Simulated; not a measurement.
# VFe3N, CAM-B3LYP: a self-consistent calculation at fixed positions

Program: an electronic-structure code (development build), plane waves with its own PAW datasets. The cell is a known structure type with other elements put in, at an estimated volume. It was generated, and needn't be a real material.

## Input

Lengths are in Å, energies in eV and positions fractional. Keys for the starting density, mixing and convergence are left out.

```yaml
crystal:
  lattice:
    - [3.669029, 0.0, 0.0]
    - [0.0, 3.669029, 0.0]
    - [0.0, 0.0, 3.669029]
  atoms:
    - { symbol: V, position: [0.0, 0.0, 0.0], spin: 2.0 }
    - { symbol: Fe, position: [0.0, 0.5, 0.5], spin: -4.0 }
    - { symbol: Fe, position: [0.5, 0.0, 0.5], spin: 4.0 }
    - { symbol: Fe, position: [0.5, 0.5, 0.0], spin: -4.0 }
    - { symbol: "N", position: [0.5, 0.5, 0.5] }
kpoints:
  mp_grid: { grid: [5, 5, 5], shift: [0, 0, 0] }
magnetization:
  spin_polarized: true
scf:
  occupations: { method: fermi_dirac }
hamiltonian:
  pseudopotentials: { kind: paw }
  xc: cam_b3lyp
basis:
  ecutwfc: 420
```

## Result

- Free energy: -16761.9938 eV per cell, -3352.3988 eV per atom (its zero depends on the PAW datasets)
- Energy extrapolated to zero smearing: -16761.9928 eV per cell
- Valence electrons: 66
- k-points at the start of the run: 18
- Spin: collinear
- Total spin moment of the cell: about -0.2 μB

Electrons near each atom are the smooth valence density's integral over a sphere (radii in Å: V 1.40, Fe 1.40, N 1.02). The spheres may overlap, only waves up to 11 Å⁻¹ are summed, and the values aren't ionic charges. The spin moments are the program's own, from other spheres that don't overlap.

| Atom | Electrons | Spin moment, μB |
|---|---|---|
| V 1 | 12.46 | 2.03 |
| Fe 2 | 16.80 | -2.44 |
| Fe 3 | 16.87 | 2.08 |
| Fe 4 | 16.88 | -2.10 |
| N 5 | 5.55 | 0.08 |

Long-wave Fourier components of the smooth valence density, as its integral over the cell times exp(-iG·r), in electrons:

| h k l | d, Å | Re | Im |
|---|---|---|---|
| 0 0 1 | 3.669 | -6.89 | 0.00 |
| 0 1 0 | 3.669 | -6.86 | 0.00 |
| 1 0 0 | 3.669 | -6.96 | 0.00 |
| 0 1 1 | 2.594 | -0.17 | 0.00 |
| 0 1 -1 | 2.594 | -0.17 | 0.00 |
| 1 0 1 | 2.594 | -0.12 | 0.00 |
| 1 0 -1 | 2.594 | -0.13 | 0.00 |
| 1 1 0 | 2.594 | -0.05 | 0.00 |
| 1 -1 0 | 2.594 | -0.05 | 0.00 |
| 1 1 1 | 2.118 | 30.3 | 0.00 |
| 1 1 -1 | 2.118 | 30.3 | 0.00 |
| 1 -1 1 | 2.118 | 30.3 | 0.00 |
| 1 -1 -1 | 2.118 | 30.3 | 0.00 |
| 0 0 2 | 1.835 | 29.9 | 0.00 |

This state isn't known to be the ground state. A hybrid can settle in a wrong state on a partly filled d or f shell, so these values are doubtful.
